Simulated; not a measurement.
# Se2Si2Hf2, r2SCAN: a self-consistent calculation at fixed positions

Program: an electronic-structure code (development build), plane waves with its own PAW datasets. The cell is a known structure type with other elements put in, at an estimated volume. It was generated, and needn't be a real material.

## Input

Lengths are in Å, energies in eV and positions fractional. Keys for the starting density, mixing and convergence are left out.

```yaml
crystal:
  lattice:
    - [3.669418, 0.0, 0.0]
    - [0.0, 3.669418, 0.0]
    - [0.0, 0.0, 8.154262]
  atoms:
    - { symbol: Se, position: [0.0, 0.5, 0.618] }
    - { symbol: Se, position: [0.5, 0.0, 0.382] }
    - { symbol: Si, position: [0.0, 0.0, 0.0] }
    - { symbol: Si, position: [0.5, 0.5, 0.0] }
    - { symbol: Hf, position: [0.0, 0.5, 0.267] }
    - { symbol: Hf, position: [0.5, 0.0, 0.733] }
kpoints:
  mp_grid: { grid: [5, 5, 3], shift: [0.0, 0.0, 0.0] }
magnetization:
  spin_polarized: false
scf:
  occupations: { method: methfessel_paxton, width: 0.0127 }
  lower_state_search: "off"
hamiltonian:
  pseudopotentials: { kind: paw }
  xc: r2scan
basis:
  ecutwfc: 500
```

## Result

- Free energy: -43706.8391 eV per cell, -7284.4732 eV per atom (its zero depends on the PAW datasets)
- Energy extrapolated to zero smearing: -43706.8391 eV per cell
- Valence electrons: 92
- k-points at the start of the run: 12
- Spin: not polarised

Electrons near each atom are the smooth valence density's integral over a sphere (radii in Å: Se 1.40, Si 1.40, Hf 1.40). The spheres may overlap, only waves up to 11 Å⁻¹ are summed, and the values aren't ionic charges.

| Atom | Electrons |
|---|---|
| Se 1 | 15.30 |
| Se 2 | 15.30 |
| Si 3 | 3.48 |
| Si 4 | 3.48 |
| Hf 5 | 23.94 |
| Hf 6 | 23.94 |

Long-wave Fourier components of the smooth valence density, as its integral over the cell times exp(-iG·r), in electrons:

| h k l | d, Å | Re | Im |
|---|---|---|---|
| 0 0 1 | 8.154 | -20.6 | 0.00 |
| 0 0 2 | 4.077 | -33.6 | 0.00 |
| 0 1 1 | 3.346 | 0.00 | 21.2 |
| 0 1 -1 | 3.346 | 0.00 | -21.2 |
| 1 0 1 | 3.346 | 0.00 | -21.2 |
| 1 0 -1 | 3.346 | 0.00 | 21.2 |
| 0 1 2 | 2.728 | 0.00 | 13.6 |
| 0 1 -2 | 2.728 | 0.00 | -13.6 |
| 1 0 2 | 2.728 | 0.00 | -13.6 |
| 1 0 -2 | 2.728 | 0.00 | 13.6 |
| 0 0 3 | 2.718 | 23.8 | 0.00 |
| 1 1 0 | 2.595 | -49.6 | 0.00 |
| 1 -1 0 | 2.595 | -49.6 | 0.00 |
| 1 1 1 | 2.473 | 18.2 | 0.00 |

This state isn't known to be the ground state.
